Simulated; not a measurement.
# Ni, r2SCAN: a self-consistent calculation at fixed positions

Program: an electronic-structure code (development build), plane waves with its own PAW datasets. The system is an isolated atom, molecule or cluster in a periodic box.

## Input

Lengths are in Å, energies in eV and positions fractional. Keys for the starting density, mixing and convergence are left out.

```yaml
crystal:
  lattice:
    - [9.828185, 0.0, 0.0]
    - [0.0, 11.703186, 0.0]
    - [0.0, 0.0, 11.616312]
  atoms:
    - { symbol: Ni, position: [0.76608, 0.747275, 0.910035] }
kpoints:
  mp_grid: { grid: [1, 1, 1], shift: [0.0, 0.0, 0.0] }
magnetization:
  spin_polarized: false
scf:
  occupations: { method: fermi_dirac }
  lower_state_search: "off"
hamiltonian:
  pseudopotentials: { kind: paw }
  xc: r2scan
basis:
  ecutwfc: 500
```

## Result

- Free energy: -5839.4573 eV per cell, -5839.4573 eV per atom (its zero depends on the PAW datasets)
- Energy extrapolated to zero smearing: -5839.2281 eV per cell
- Valence electrons: 18
- k-points at the start of the run: 1
- Spin: not polarised

Electrons near each atom are the smooth valence density's integral over a sphere (radii in Å: Ni 1.38). The spheres may overlap, only waves up to 11 Å⁻¹ are summed, and the values aren't ionic charges.

| Atom | Electrons |
|---|---|
| Ni 1 | 16.84 |

Long-wave Fourier components of the smooth valence density, as its integral over the cell times exp(-iG·r), in electrons:

| h k l | d, Å | Re | Im |
|---|---|---|---|
| 0 1 0 | 11.703 | -0.30 | 17.6 |
| 0 0 1 | 11.616 | 14.8 | 9.41 |
| 1 0 0 | 9.828 | 1.76 | 17.3 |
| 0 1 1 | 8.245 | -9.45 | 14.4 |
| 0 1 -1 | 8.245 | 8.96 | 14.7 |
| 1 1 0 | 7.526 | -17.0 | 1.43 |
| 1 -1 0 | 7.526 | 16.9 | -2.01 |
| 1 0 1 | 7.503 | -7.63 | 15.2 |
| 1 0 -1 | 7.503 | 10.5 | 13.4 |
| 1 1 1 | 6.316 | -14.8 | -7.72 |
| 1 1 -1 | 6.316 | -13.3 | 10.1 |
| 1 -1 1 | 6.316 | 15.0 | 7.22 |
| 1 -1 -1 | 6.316 | 12.9 | -10.5 |
| 0 2 0 | 5.852 | -16.5 | -0.56 |

This state isn't known to be the ground state.
